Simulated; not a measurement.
# Ba, r2SCAN: a self-consistent calculation at fixed positions

Program: an electronic-structure code (development build), plane waves with its own PAW datasets. The system is an isolated atom, molecule or cluster in a periodic box.

## Input

Lengths are in Å, energies in eV and positions fractional. Keys for the starting density, mixing and convergence are left out.

```yaml
crystal:
  lattice:
    - [10.858486, 0.0, 0.0]
    - [0.0, 9.940646, 0.0]
    - [0.0, 0.0, 9.660046]
  atoms:
    - { symbol: Ba, position: [0.250237, 0.064105, 0.95446] }
kpoints:
  mp_grid: { grid: [1, 1, 1], shift: [0.0, 0.0, 0.0] }
magnetization:
  spin_polarized: false
scf:
  occupations: { method: fermi_dirac }
  lower_state_search: "off"
hamiltonian:
  pseudopotentials: { kind: paw }
  xc: r2scan
basis:
  ecutwfc: 500
```

## Result

- Free energy: -5962.5421 eV per cell, -5962.5421 eV per atom (its zero depends on the PAW datasets)
- Energy extrapolated to zero smearing: -5962.5389 eV per cell
- Valence electrons: 10
- k-points at the start of the run: 1
- Spin: not polarised

Electrons near each atom are the smooth valence density's integral over a sphere (radii in Å: Ba 1.40). The spheres may overlap, only waves up to 11 Å⁻¹ are summed, and the values aren't ionic charges.

| Atom | Electrons |
|---|---|
| Ba 1 | 7.18 |

Long-wave Fourier components of the smooth valence density, as its integral over the cell times exp(-iG·r), in electrons:

| h k l | d, Å | Re | Im |
|---|---|---|---|
| 1 0 0 | 10.858 | -0.01 | -8.81 |
| 0 1 0 | 9.941 | 7.90 | -3.37 |
| 0 0 1 | 9.660 | 8.15 | 2.40 |
| 1 1 0 | 7.332 | -3.03 | -7.09 |
| 1 -1 0 | 7.332 | 3.01 | -7.10 |
| 1 0 1 | 7.217 | 2.15 | -7.34 |
| 1 0 -1 | 7.217 | -2.17 | -7.33 |
| 0 1 1 | 6.928 | 7.43 | -0.87 |
| 0 1 -1 | 6.928 | 5.77 | -4.76 |
| 1 1 1 | 5.840 | -0.80 | -6.77 |
| 1 1 -1 | 5.840 | -4.34 | -5.26 |
| 1 -1 1 | 5.840 | 4.33 | -5.27 |
| 1 -1 -1 | 5.840 | 0.78 | -6.77 |
| 2 0 0 | 5.429 | -6.55 | 0.02 |

This state isn't known to be the ground state.
